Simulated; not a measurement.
# Cu2Ir4S7, PBE: a self-consistent calculation at fixed positions

Program: an electronic-structure code (development build), plane waves with its own PAW datasets. The cell is a crystal's, with a point defect. It was generated, and needn't be a real material.

## Input

Lengths are in Å, energies in eV and positions fractional. Keys for the starting density, mixing and convergence are left out.

```yaml
crystal:
  lattice:
    - [-0.017598, 6.794413, -0.013008]
    - [6.797889, -0.017598, 0.011349]
    - [3.381858, 3.397907, -4.953095]
  atoms:
    - { symbol: Cu, position: [0.008784, 0.021022, 0.992931] }
    - { symbol: Cu, position: [0.72916, 0.249884, 0.495864] }
    - { symbol: Ir, position: [0.857071, 0.629589, 0.751032] }
    - { symbol: Ir, position: [0.390218, 0.636321, 0.224995] }
    - { symbol: Ir, position: [0.360492, 0.610783, 0.760179] }
    - { symbol: Ir, position: [0.357602, 0.112051, 0.305116] }
    - { symbol: S, position: [0.607166, 0.382268, 0.226782] }
    - { symbol: S, position: [0.14032, 0.38247, 0.726017] }
    - { symbol: S, position: [0.134475, 0.390325, 0.215165] }
    - { symbol: S, position: [0.136289, 0.879449, 0.709893] }
    - { symbol: S, position: [0.124085, 0.85986, 0.286151] }
    - { symbol: S, position: [0.58369, 0.839694, 0.285067] }
    - { symbol: S, position: [0.60023, 0.8395, 0.790745] }
kpoints:
  mp_grid: { grid: [3, 3, 4], shift: [0.0, 0.0, 0.0] }
magnetization:
  spin_polarized: false
scf:
  occupations: { method: fermi_dirac, width: 0.106 }
  lower_state_search: "off"
hamiltonian:
  pseudopotentials: { kind: paw }
  xc: pbe
basis:
  ecutwfc: 420
```

## Result

- Free energy: -67306.9567 eV per cell, -5177.4582 eV per atom (its zero depends on the PAW datasets)
- Energy extrapolated to zero smearing: -67306.8540 eV per cell
- Valence electrons: 148
- k-points at the start of the run: 19
- Spin: not polarised

Electrons near each atom are the smooth valence density's integral over a sphere (radii in Å: Cu 1.40, Ir 1.40, S 1.32). The spheres may overlap, only waves up to 11 Å⁻¹ are summed, and the values aren't ionic charges.

| Atom | Electrons |
|---|---|
| Cu 1 | 18.91 |
| Cu 2 | 18.61 |
| Ir 3 | 16.18 |
| Ir 4 | 16.57 |
| Ir 5 | 16.24 |
| Ir 6 | 16.57 |
| S 7 | 5.95 |
| S 8 | 5.70 |
| S 9 | 5.61 |
| S 10 | 5.96 |
| S 11 | 5.62 |
| S 12 | 5.69 |
| S 13 | 5.87 |

Long-wave Fourier components of the smooth valence density, as its integral over the cell times exp(-iG·r), in electrons:

| h k l | d, Å | Re | Im |
|---|---|---|---|
| 0 1 0 | 5.613 | -1.31 | 7.02 |
| 1 0 1 | 5.613 | 2.14 | 9.10 |
| 0 1 1 | 5.596 | -11.4 | 1.25 |
| 1 0 0 | 5.593 | -4.16 | -9.79 |
| 0 0 1 | 4.952 | -2.57 | -3.10 |
| 1 -1 0 | 4.818 | 3.01 | 3.75 |
| 1 1 1 | 4.793 | 0.38 | -9.76 |
| 1 -1 1 | 3.462 | 27.9 | 13.2 |
| 1 1 2 | 3.445 | 32.8 | -5.71 |
| 1 -1 -1 | 3.445 | 33.5 | 8.47 |
| 1 1 0 | 3.443 | 27.6 | -5.32 |
| 0 2 1 | 3.399 | 33.6 | -1.07 |
| 2 0 1 | 3.397 | 27.4 | -3.51 |
| 1 0 2 | 2.974 | 24.9 | 24.4 |

This state isn't known to be the ground state.
